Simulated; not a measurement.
# Si2Ag2K, r2SCAN: a self-consistent calculation at fixed positions

Program: an electronic-structure code (development build), plane waves with its own PAW datasets. The cell is a known structure type with other elements put in, at an estimated volume. It was generated, and needn't be a real material.

## Input

Lengths are in Å, energies in eV and positions fractional. Keys for the starting density, mixing and convergence are left out.

```yaml
crystal:
  lattice:
    - [0.0, 4.421655, 0.0]
    - [4.421655, 0.0, 0.0]
    - [2.210827, 2.210827, -5.289833]
  atoms:
    - { symbol: Si, position: [0.389, 0.389, 0.222] }
    - { symbol: Si, position: [0.611, 0.611, 0.778] }
    - { symbol: Ag, position: [0.75, 0.25, 0.5] }
    - { symbol: Ag, position: [0.25, 0.75, 0.5] }
    - { symbol: K, position: [0.0, 0.0, 0.0] }
kpoints:
  mp_grid: { grid: [5, 5, 4], shift: [0.5, 0.5, 0.0] }
magnetization:
  spin_polarized: false
scf:
  occupations: { method: fermi_dirac }
  lower_state_search: "off"
hamiltonian:
  pseudopotentials: { kind: paw }
  xc: r2scan
basis:
  ecutwfc: 500
```

## Result

- Free energy: -18027.9860 eV per cell, -3605.5972 eV per atom (its zero depends on the PAW datasets)
- Energy extrapolated to zero smearing: -18027.9494 eV per cell
- Valence electrons: 55
- k-points at the start of the run: 33
- Spin: not polarised

Electrons near each atom are the smooth valence density's integral over a sphere (radii in Å: Si 1.40, Ag 1.40, K 1.40). The spheres may overlap, only waves up to 11 Å⁻¹ are summed, and the values aren't ionic charges.

| Atom | Electrons |
|---|---|
| Si 1 | 3.27 |
| Si 2 | 3.27 |
| Ag 3 | 18.13 |
| Ag 4 | 18.13 |
| K 5 | 7.92 |

Long-wave Fourier components of the smooth valence density, as its integral over the cell times exp(-iG·r), in electrons:

| h k l | d, Å | Re | Im |
|---|---|---|---|
| 0 0 1 | 5.290 | -24.8 | 0.00 |
| 0 1 0 | 4.080 | 3.24 | 0.00 |
| 0 1 1 | 4.080 | 3.24 | 0.00 |
| 1 0 0 | 4.080 | 3.24 | 0.00 |
| 1 0 1 | 4.080 | 3.24 | 0.00 |
| 1 1 1 | 3.127 | -18.4 | 0.00 |
| 1 -1 0 | 3.127 | -18.4 | 0.00 |
| 0 1 -1 | 2.757 | 5.38 | 0.00 |
| 0 1 2 | 2.757 | 5.38 | 0.00 |
| 1 0 2 | 2.757 | 5.38 | 0.00 |
| 1 0 -1 | 2.757 | 5.38 | 0.00 |
| 1 -1 1 | 2.692 | 27.9 | 0.00 |
| 1 1 0 | 2.692 | 27.9 | 0.00 |
| 1 1 2 | 2.692 | 27.9 | 0.00 |

This state isn't known to be the ground state.
